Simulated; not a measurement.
# Cu2Ho2, PBE +U: a self-consistent calculation at fixed positions

Program: an electronic-structure code (development build), plane waves with its own PAW datasets. The cell matches entry 1524194 of the Crystallography Open Database, at 0.975 times its volume per atom.

## Input

Lengths are in Å, energies in eV and positions fractional. Keys for the starting density, mixing and convergence are left out.

```yaml
crystal:
  lattice:
    - [3.41543122, 3.41543122, 0.0]
    - [3.41543122, -3.41543122, 0.0]
    - [0.0, 0.0, 3.41543122]
  atoms:
    - { symbol: Cu, position: [0.0, 0.0, 0.0], spin: 1.0 }
    - { symbol: Cu, position: [0.5, 0.5, 0.0], spin: -1.0 }
    - { symbol: Ho, position: [0.0, 0.5, 0.5], spin: 4.0 }
    - { symbol: Ho, position: [0.5, 0.0, 0.5], spin: -4.0 }
kpoints:
  mp_grid: { grid: [4, 4, 5], shift: [0.5, 0.5, 0.5] }
magnetization:
  spin_polarized: true
scf:
  occupations: { method: fermi_dirac }
hamiltonian:
  pseudopotentials: { kind: paw }
  xc: pbe
  hubbard:
    projectors: all-electron-ortho-atomic
    sites:
      - { species: Cu, l: d, u_eff: 5.11 }
      - { species: Ho, l: f, u_eff: 4.31 }
basis:
  ecutwfc: 420
```

## Result

- Free energy: -35887.4058 eV per cell, -8971.8514 eV per atom (its zero depends on the PAW datasets)
- Energy extrapolated to zero smearing: -35887.3536 eV per cell
- Valence electrons: 80
- k-points at the start of the run: 40 (the crystal's symmetry wasn't imposed)
- Spin: collinear
- Total spin moment of the cell: about 0.0 μB

Electrons near each atom are the smooth valence density's integral over a sphere (radii in Å: Cu 1.40, Ho 1.40). The spheres may overlap, only waves up to 11 Å⁻¹ are summed, and the values aren't ionic charges. The spin moments are the program's own, from other spheres that don't overlap.

| Atom | Electrons | Spin moment, μB |
|---|---|---|
| Cu 1 | 18.57 | 0.00 |
| Cu 2 | 18.57 | 0.00 |
| Ho 3 | 18.72 | 4.03 |
| Ho 4 | 18.72 | -4.03 |

Long-wave Fourier components of the smooth valence density, as its integral over the cell times exp(-iG·r), in electrons:

| h k l | d, Å | Re | Im |
|---|---|---|---|
| 0 0 1 | 3.415 | 1.87 | 0.00 |
| 1 1 0 | 3.415 | 1.85 | 0.00 |
| 1 -1 0 | 3.415 | 1.85 | 0.00 |
| 0 2 0 | 2.415 | 48.5 | 0.00 |
| 1 1 1 | 2.415 | 48.5 | 0.00 |
| 1 1 -1 | 2.415 | 48.5 | 0.00 |
| 1 -1 1 | 2.415 | 48.5 | 0.00 |
| 1 -1 -1 | 2.415 | 48.5 | 0.00 |
| 2 0 0 | 2.415 | 48.5 | 0.00 |
| 0 2 1 | 1.972 | 4.04 | 0.00 |
| 0 2 -1 | 1.972 | 4.05 | 0.00 |
| 2 0 1 | 1.972 | 4.05 | 0.00 |
| 2 0 -1 | 1.972 | 4.05 | 0.00 |
| 0 0 2 | 1.708 | 34.6 | 0.00 |

This state isn't known to be the ground state. An open f shell has many self-consistent states, and a run often ends in a higher one.
